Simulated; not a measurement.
# Cd4O2F2Cl2, r2SCAN with spin-orbit coupling: a self-consistent calculation at fixed positions

Program: an electronic-structure code (development build), plane waves with its own PAW datasets. The cell is a known structure type with other elements put in, then strained and with its atoms displaced. It was generated, and needn't be a real material.

## Input

Lengths are in Å, energies in eV and positions fractional. Keys for the starting density, mixing and convergence are left out.

```yaml
crystal:
  lattice:
    - [-5.518542, -0.05516, 0.007761]
    - [-0.05516, -5.385913, -0.032115]
    - [0.019073, 2.728159, 5.993849]
  atoms:
    - { symbol: Cd, position: [0.811422, 0.919143, 0.328761] }
    - { symbol: Cd, position: [0.258376, 0.39588, 0.275541] }
    - { symbol: Cd, position: [0.780144, 0.59287, 0.713215] }
    - { symbol: Cd, position: [0.192161, 0.077083, 0.692775] }
    - { symbol: O, position: [0.003774, 0.215385, 0.502731] }
    - { symbol: O, position: [0.993804, 0.718503, 0.475766] }
    - { symbol: F, position: [0.471202, 0.226892, 0.496626] }
    - { symbol: F, position: [0.450889, 0.743526, 0.490625] }
    - { symbol: Cl, position: [0.75876, 0.278061, 0.01581] }
    - { symbol: Cl, position: [0.260251, 0.734792, 0.020561] }
kpoints:
  mp_grid: { grid: [3, 4, 3], shift: [0.5, 0.5, 0.5] }
magnetization:
  noncollinear: true
  spin_orbit: true
scf:
  occupations: { method: gaussian, width: 0.0212 }
hamiltonian:
  pseudopotentials: { kind: paw_fr }
  xc: r2scan
basis:
  ecutwfc: 500
```

## Result

- Free energy: -37964.2486 eV per cell, -3796.4249 eV per atom (its zero depends on the PAW datasets)
- Energy extrapolated to zero smearing: -37964.2486 eV per cell
- Valence electrons: 120
- k-points at the start of the run: 18
- Spin: spinor wavefunctions, with every site's spin moment under 0.01 μB

Electrons near each atom are the smooth valence density's integral over a sphere (radii in Å: Cd 1.40, O 0.95, F 0.96, Cl 1.28). The spheres may overlap, only waves up to 11 Å⁻¹ are summed, and the values aren't ionic charges.

| Atom | Electrons |
|---|---|
| Cd 1 | 19.09 |
| Cd 2 | 18.54 |
| Cd 3 | 18.42 |
| Cd 4 | 18.80 |
| O 5 | 5.79 |
| O 6 | 5.71 |
| F 7 | 6.70 |
| F 8 | 6.74 |
| Cl 9 | 6.14 |
| Cl 10 | 6.15 |

Long-wave Fourier components of the smooth valence density, as its integral over the cell times exp(-iG·r), in electrons:

| h k l | d, Å | Re | Im |
|---|---|---|---|
| 0 0 1 | 5.978 | -34.6 | -1.94 |
| 1 0 0 | 5.518 | 13.6 | -3.54 |
| 0 1 -1 | 4.932 | -5.92 | -2.43 |
| 0 1 0 | 4.888 | 1.47 | -0.49 |
| 1 0 1 | 4.061 | -7.98 | 3.66 |
| 1 0 -1 | 4.048 | 0.33 | -3.35 |
| 1 1 -1 | 3.709 | -36.2 | 0.58 |
| 1 1 0 | 3.695 | -13.9 | 0.76 |
| 1 -1 1 | 3.646 | 21.4 | -1.74 |
| 1 -1 0 | 3.624 | 28.5 | -3.05 |
| 0 1 -2 | 3.222 | 10.3 | -1.53 |
| 0 1 1 | 3.185 | -10.1 | -0.64 |
| 0 0 2 | 2.989 | -15.6 | 1.13 |
| 1 1 -2 | 2.794 | 50.4 | 0.19 |

This state isn't known to be the ground state.
